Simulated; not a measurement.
# LaBa2SbO6, a composed functional: a self-consistent calculation at fixed positions

Program: an electronic-structure code (development build), plane waves with its own PAW datasets. The cell is a known structure type with other elements put in, then strained and with its atoms displaced. It was generated, and needn't be a real material.

## Input

Lengths are in Å, energies in eV and positions fractional. Keys for the starting density, mixing and convergence are left out.

```yaml
crystal:
  lattice:
    - [0.01056, 4.377817, 4.34645]
    - [4.337447, -0.016205, 4.373215]
    - [4.314514, 4.381648, 0.006728]
  atoms:
    - { symbol: La, position: [0.488874, 0.473697, 0.532165] }
    - { symbol: Ba, position: [0.234928, 0.250624, 0.293036] }
    - { symbol: Ba, position: [0.729189, 0.766716, 0.748104] }
    - { symbol: Sb, position: [0.068512, 0.976876, 0.948524] }
    - { symbol: O, position: [0.762292, 0.205149, 0.215391] }
    - { symbol: O, position: [0.16243, 0.832014, 0.272793] }
    - { symbol: O, position: [0.260419, 0.764847, 0.710422] }
    - { symbol: O, position: [0.799572, 0.205171, 0.755133] }
    - { symbol: O, position: [0.237417, 0.195975, 0.760705] }
    - { symbol: O, position: [0.744801, 0.792496, 0.258589] }
kpoints:
  mp_grid: { grid: [2, 2, 2], shift: [0, 0, 0] }
magnetization:
  spin_polarized: false
scf:
  occupations: { method: fermi_dirac }
hamiltonian:
  pseudopotentials: { kind: paw }
  xc:
    exchange: pbe
    correlation: pbe
    exx: { coeff: 0.283, omega: 0.11 }
basis:
  ecutwfc: 420
```

## Result

The hybrid ran on the mesh above. Its free energy and density were then corrected to a 4×4×4 mesh, by adding the change that a PBE run showed between the two meshes.

- Free energy: -28064.0888 eV per cell, -2806.4089 eV per atom (its zero depends on the PAW datasets)
- Valence electrons: 82
- k-points at the start of the run: 8
- Spin: not polarised

Electrons near each atom are the smooth valence density's integral over a sphere (radii in Å: La 1.40, Ba 1.40, Sb 1.40, O 0.95). The spheres may overlap, only waves up to 11 Å⁻¹ are summed, and the values aren't ionic charges.

| Atom | Electrons |
|---|---|
| La 1 | 8.41 |
| Ba 2 | 7.34 |
| Ba 3 | 7.32 |
| Sb 4 | 14.24 |
| O 5 | 5.64 |
| O 6 | 5.68 |
| O 7 | 5.84 |
| O 8 | 5.73 |
| O 9 | 6.00 |
| O 10 | 5.60 |

Long-wave Fourier components of the smooth valence density, as its integral over the cell times exp(-iG·r), in electrons:

| h k l | d, Å | Re | Im |
|---|---|---|---|
| 0 1 0 | 5.054 | 14.9 | 0.20 |
| 1 1 1 | 5.029 | 10.9 | 0.70 |
| 0 0 1 | 5.018 | 1.44 | 5.08 |
| 1 0 0 | 5.013 | 8.14 | -4.50 |
| 1 0 1 | 4.388 | 17.6 | -0.43 |
| 1 1 0 | 4.356 | 16.8 | -2.93 |
| 0 1 1 | 4.321 | 15.0 | 1.13 |
| 0 1 -1 | 3.099 | 11.2 | -1.41 |
| 2 1 1 | 3.084 | 11.2 | -2.00 |
| 1 -1 0 | 3.083 | 12.5 | -3.89 |
| 1 2 1 | 3.080 | 12.4 | -3.68 |
| 1 1 2 | 3.074 | 10.8 | -1.95 |
| 1 0 -1 | 3.056 | 7.19 | 0.18 |
| 1 -1 1 | 2.648 | 1.70 | -1.88 |

This state isn't known to be the ground state.
